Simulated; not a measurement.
# NiTa, r2SCAN: a self-consistent calculation at fixed positions

Program: an electronic-structure code (development build), plane waves with its own PAW datasets. The cell is a known structure type with other elements put in, at an estimated volume. It was generated, and needn't be a real material.

## Input

Lengths are in Å, energies in eV and positions fractional. Keys for the starting density, mixing and convergence are left out.

```yaml
crystal:
  lattice:
    - [2.986348, 0.0, 0.0]
    - [0.0, 2.986348, 0.0]
    - [0.0, 0.0, 3.315013]
  atoms:
    - { symbol: Ni, position: [0.0, 0.0, 0.0] }
    - { symbol: Ta, position: [0.5, 0.5, 0.5] }
kpoints:
  mp_grid: { grid: [6, 6, 5], shift: [0.5, 0.5, 0.5] }
magnetization:
  spin_polarized: false
scf:
  occupations: { method: fermi_dirac }
  lower_state_search: "off"
hamiltonian:
  pseudopotentials: { kind: paw }
  xc: r2scan
basis:
  ecutwfc: 500
```

## Result

- Free energy: -15789.7371 eV per cell, -7894.8686 eV per atom (its zero depends on the PAW datasets)
- Energy extrapolated to zero smearing: -15789.6980 eV per cell
- Valence electrons: 31
- k-points at the start of the run: 18
- Spin: not polarised

Electrons near each atom are the smooth valence density's integral over a sphere (radii in Å: Ni 1.38, Ta 1.40). The spheres may overlap, only waves up to 11 Å⁻¹ are summed, and the values aren't ionic charges.

| Atom | Electrons |
|---|---|
| Ni 1 | 17.98 |
| Ta 2 | 11.20 |

Long-wave Fourier components of the smooth valence density, as the integral over the cell of the density times exp(-iG·r), in electrons:

| h k l | d, Å | Re | Im |
|---|---|---|---|
| 0 0 1 | 3.315 | 6.95 | 0.00 |
| 0 1 0 | 2.986 | 7.16 | 0.00 |
| 1 0 0 | 2.986 | 7.16 | 0.00 |
| 0 1 1 | 2.219 | 15.5 | 0.00 |
| 0 1 -1 | 2.219 | 15.5 | 0.00 |
| 1 0 1 | 2.219 | 15.5 | 0.00 |
| 1 0 -1 | 2.219 | 15.5 | 0.00 |
| 1 1 0 | 2.112 | 14.7 | 0.00 |
| 1 -1 0 | 2.112 | 14.7 | 0.00 |
| 1 1 1 | 1.781 | 6.71 | 0.00 |
| 1 1 -1 | 1.781 | 6.71 | 0.00 |
| 1 -1 1 | 1.781 | 6.71 | 0.00 |
| 1 -1 -1 | 1.781 | 6.71 | 0.00 |
| 0 0 2 | 1.657 | 11.0 | 0.00 |

This state isn't known to be the ground state. Spin polarisation was switched off, and a magnetic state may lie much lower.
